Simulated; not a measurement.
# TmRu3BAl6Zr2, PBE: a self-consistent calculation at fixed positions

Program: an electronic-structure code (development build), plane waves with its own PAW datasets. The cell is a stack of two films. It was generated, and needn't be a real material.

## Input

Lengths are in Å, energies in eV and positions fractional. Keys for the starting density, mixing and convergence are left out.

```yaml
crystal:
  lattice:
    - [4.097741, -0.002825, -0.003182]
    - [-0.002825, 4.088278, -0.00328]
    - [-0.01069, -0.011018, 13.744916]
  atoms:
    - { symbol: Tm, position: [0.059492, 0.486856, 0.231925] }
    - { symbol: Ru, position: [0.542609, 0.99602, 0.224502] }
    - { symbol: Ru, position: [0.021536, 0.001517, 0.075648] }
    - { symbol: Ru, position: [0.528658, 0.52618, 0.077358] }
    - { symbol: B, position: [0.537861, 0.009239, 0.074552] }
    - { symbol: Al, position: [0.407048, 0.249581, 0.732355] }
    - { symbol: Al, position: [0.901463, 0.799156, 0.74779] }
    - { symbol: Al, position: [0.397638, 0.247992, 0.416154] }
    - { symbol: Al, position: [0.912199, 0.764635, 0.419362] }
    - { symbol: Al, position: [0.431926, 0.734946, 0.881112] }
    - { symbol: Al, position: [0.412209, 0.762083, 0.570773] }
    - { symbol: Zr, position: [0.905491, 0.272078, 0.584373] }
    - { symbol: Zr, position: [0.907277, 0.241275, 0.881697] }
kpoints:
  mp_grid: { grid: [5, 5, 2], shift: [0.5, 0.5, 0.5] }
magnetization:
  spin_polarized: false
scf:
  occupations: { method: fermi_dirac }
  lower_state_search: "off"
hamiltonian:
  pseudopotentials: { kind: paw }
  xc: pbe
basis:
  ecutwfc: 420
```

## Result

- Free energy: -42297.5361 eV per cell, -3253.6566 eV per atom (its zero depends on the PAW datasets)
- Energy extrapolated to zero smearing: -42297.2190 eV per cell
- Valence electrons: 116
- k-points at the start of the run: 25
- Spin: not polarised

Electrons near each atom are the smooth valence density's integral over a sphere (radii in Å: Tm 1.40, Ru 1.40, B 1.15, Al 1.40, Zr 1.40). The spheres may overlap, only waves up to 11 Å⁻¹ are summed, and the values aren't ionic charges.

| Atom | Electrons |
|---|---|
| Tm 1 | 21.03 |
| Ru 2 | 15.17 |
| Ru 3 | 15.33 |
| Ru 4 | 15.33 |
| B 5 | 3.56 |
| Al 6 | 2.21 |
| Al 7 | 2.28 |
| Al 8 | 2.00 |
| Al 9 | 1.99 |
| Al 10 | 2.16 |
| Al 11 | 2.12 |
| Zr 12 | 10.10 |
| Zr 13 | 10.12 |

Long-wave Fourier components of the smooth valence density, as its integral over the cell times exp(-iG·r), in electrons:

| h k l | d, Å | Re | Im |
|---|---|---|---|
| 0 0 1 | 13.745 | 28.2 | -33.9 |
| 0 0 2 | 6.872 | -10.8 | -30.0 |
| 0 0 3 | 4.582 | -14.6 | 14.0 |
| 1 0 0 | 4.098 | 14.7 | 5.16 |
| 0 1 0 | 4.088 | -4.22 | -12.9 |
| 1 0 -1 | 3.929 | 5.54 | -1.59 |
| 1 0 1 | 3.925 | -9.64 | 2.27 |
| 0 1 -1 | 3.920 | -4.78 | -3.14 |
| 0 1 1 | 3.917 | 10.1 | 7.65 |
| 1 0 -2 | 3.522 | -3.20 | 3.83 |
| 1 0 2 | 3.517 | -3.58 | 7.53 |
| 0 1 -2 | 3.516 | 5.19 | -1.45 |
| 0 1 2 | 3.511 | 8.47 | -1.02 |
| 0 0 4 | 3.436 | 5.46 | -11.6 |

This state isn't known to be the ground state.
